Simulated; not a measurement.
# Sn4Co4Y4, RPBE: a self-consistent calculation at fixed positions

Program: an electronic-structure code (development build), plane waves with its own PAW datasets. The cell is a known structure type with other elements put in, at an estimated volume. It was generated, and needn't be a real material.

## Input

Lengths are in Å, energies in eV and positions fractional. Keys for the starting density, mixing and convergence are left out.

```yaml
crystal:
  lattice:
    - [7.07147, 0.0, 0.0]
    - [0.0, 4.408395, 0.0]
    - [0.0, 0.0, 7.606662]
  atoms:
    - { symbol: Sn, position: [0.301, 0.25, 0.41] }
    - { symbol: Sn, position: [0.199, 0.75, 0.91] }
    - { symbol: Sn, position: [0.801, 0.25, 0.09] }
    - { symbol: Sn, position: [0.699, 0.75, 0.59] }
    - { symbol: Co, position: [0.199, 0.25, 0.09] }
    - { symbol: Co, position: [0.301, 0.75, 0.59] }
    - { symbol: Co, position: [0.699, 0.25, 0.41] }
    - { symbol: Co, position: [0.801, 0.75, 0.91] }
    - { symbol: "Y", position: [0.0, 0.25, 0.7] }
    - { symbol: "Y", position: [0.5, 0.75, 0.2] }
    - { symbol: "Y", position: [0.5, 0.25, 0.8] }
    - { symbol: "Y", position: [0.0, 0.75, 0.3] }
kpoints:
  mp_grid: { grid: [3, 4, 3], shift: [0.0, 0.5, 0.5] }
magnetization:
  spin_polarized: false
scf:
  occupations: { method: fermi_dirac }
  lower_state_search: "off"
hamiltonian:
  pseudopotentials: { kind: paw }
  xc: rpbe
basis:
  ecutwfc: 420
```

## Result

- Free energy: -60082.3678 eV per cell, -5006.8640 eV per atom (its zero depends on the PAW datasets)
- Energy extrapolated to zero smearing: -60082.1919 eV per cell
- Valence electrons: 168
- k-points at the start of the run: 8
- Spin: not polarised

Electrons near each atom are the smooth valence density's integral over a sphere (radii in Å: Sn 1.40, Co 1.39, Y 1.40). The spheres may overlap, only waves up to 11 Å⁻¹ are summed, and the values aren't ionic charges.

| Atom | Electrons |
|---|---|
| Sn 1 | 12.54 |
| Sn 2 | 12.54 |
| Sn 3 | 12.54 |
| Sn 4 | 12.54 |
| Co 5 | 16.69 |
| Co 6 | 16.69 |
| Co 7 | 16.69 |
| Co 8 | 16.69 |
| Y 9 | 8.95 |
| Y 10 | 8.95 |
| Y 11 | 8.95 |
| Y 12 | 8.95 |

Long-wave Fourier components of the smooth valence density, as its integral over the cell times exp(-iG·r), in electrons:

| h k l | d, Å | Re | Im |
|---|---|---|---|
| 1 0 1 | 5.179 | 18.2 | 0.00 |
| 1 0 -1 | 5.179 | 18.2 | 0.00 |
| 0 1 1 | 3.814 | -25.7 | 0.00 |
| 0 1 -1 | 3.814 | 25.7 | 0.00 |
| 0 0 2 | 3.803 | 18.9 | 0.00 |
| 2 0 0 | 3.536 | -48.9 | 0.00 |
| 1 1 1 | 3.357 | -14.1 | 0.00 |
| 1 1 -1 | 3.357 | -14.1 | 0.00 |
| 1 -1 1 | 3.357 | 14.1 | 0.00 |
| 1 -1 -1 | 3.357 | 14.1 | 0.00 |
| 1 0 2 | 3.350 | -15.1 | 0.00 |
| 1 0 -2 | 3.350 | 15.1 | 0.00 |
| 2 0 1 | 3.206 | -5.64 | 0.00 |
| 2 0 -1 | 3.206 | 5.64 | 0.00 |

This state isn't known to be the ground state.
